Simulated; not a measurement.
# Pd4Se8, PBE: a self-consistent calculation at fixed positions

Program: an electronic-structure code (development build), plane waves with its own PAW datasets. The cell matches entry 4310736 of the Crystallography Open Database, at 1.048 times its volume per atom.

## Input

Lengths are in Å, energies in eV and positions fractional. Keys for the starting density, mixing and convergence are left out.

```yaml
crystal:
  lattice:
    - [5.836704, 0.0, 0.0]
    - [0.0, 5.96084, 0.0]
    - [0.0, 0.0, 7.816472]
  atoms:
    - { symbol: Pd, position: [0.0, 0.0, 0.0] }
    - { symbol: Pd, position: [0.5, 0.0, 0.5] }
    - { symbol: Pd, position: [0.5, 0.5, 0.0] }
    - { symbol: Pd, position: [0.0, 0.5, 0.5] }
    - { symbol: Se, position: [0.11125, 0.11799, 0.40573] }
    - { symbol: Se, position: [0.38875, 0.88201, 0.90573] }
    - { symbol: Se, position: [0.61125, 0.38201, 0.59427] }
    - { symbol: Se, position: [0.88875, 0.61799, 0.09427] }
    - { symbol: Se, position: [0.88875, 0.88201, 0.59427] }
    - { symbol: Se, position: [0.61125, 0.11799, 0.09427] }
    - { symbol: Se, position: [0.38875, 0.61799, 0.40573] }
    - { symbol: Se, position: [0.11125, 0.38201, 0.90573] }
kpoints:
  mp_grid: { grid: [3, 3, 3], shift: [0.5, 0.0, 0.5] }
magnetization:
  spin_polarized: false
scf:
  occupations: { method: fermi_dirac }
  lower_state_search: "off"
hamiltonian:
  pseudopotentials: { kind: paw }
  xc: pbe
basis:
  ecutwfc: 420
```

## Result

- Free energy: -71647.4287 eV per cell, -5970.6191 eV per atom (its zero depends on the PAW datasets)
- Energy extrapolated to zero smearing: -71647.4067 eV per cell
- Valence electrons: 200
- k-points at the start of the run: 8
- Spin: not polarised

Electrons near each atom are the smooth valence density's integral over a sphere (radii in Å: Pd 1.40, Se 1.40). The spheres may overlap, only waves up to 11 Å⁻¹ are summed, and the values aren't ionic charges.

| Atom | Electrons |
|---|---|
| Pd 1 | 17.35 |
| Pd 2 | 17.35 |
| Pd 3 | 17.35 |
| Pd 4 | 17.35 |
| Se 5 | 15.01 |
| Se 6 | 15.01 |
| Se 7 | 15.01 |
| Se 8 | 15.01 |
| Se 9 | 15.01 |
| Se 10 | 15.01 |
| Se 11 | 15.01 |
| Se 12 | 15.01 |

Long-wave Fourier components of the smooth valence density, as its integral over the cell times exp(-iG·r), in electrons:

| h k l | d, Å | Re | Im |
|---|---|---|---|
| 0 0 2 | 3.908 | 92.4 | 0.00 |
| 1 1 1 | 3.679 | 7.99 | 0.00 |
| 1 1 -1 | 3.679 | 7.99 | 0.00 |
| 1 -1 1 | 3.679 | 7.99 | 0.00 |
| 1 -1 -1 | 3.679 | 7.99 | 0.00 |
| 1 0 2 | 3.248 | 53.8 | 0.00 |
| 1 0 -2 | 3.248 | -53.8 | 0.00 |
| 0 2 0 | 2.980 | 54.1 | 0.00 |
| 2 0 0 | 2.918 | 60.4 | 0.00 |
| 1 1 2 | 2.852 | 40.0 | 0.00 |
| 1 1 -2 | 2.852 | -40.0 | 0.00 |
| 1 -1 2 | 2.852 | -40.0 | 0.00 |
| 1 -1 -2 | 2.852 | 40.0 | 0.00 |
| 0 2 1 | 2.785 | -45.9 | 0.00 |

This state isn't known to be the ground state.
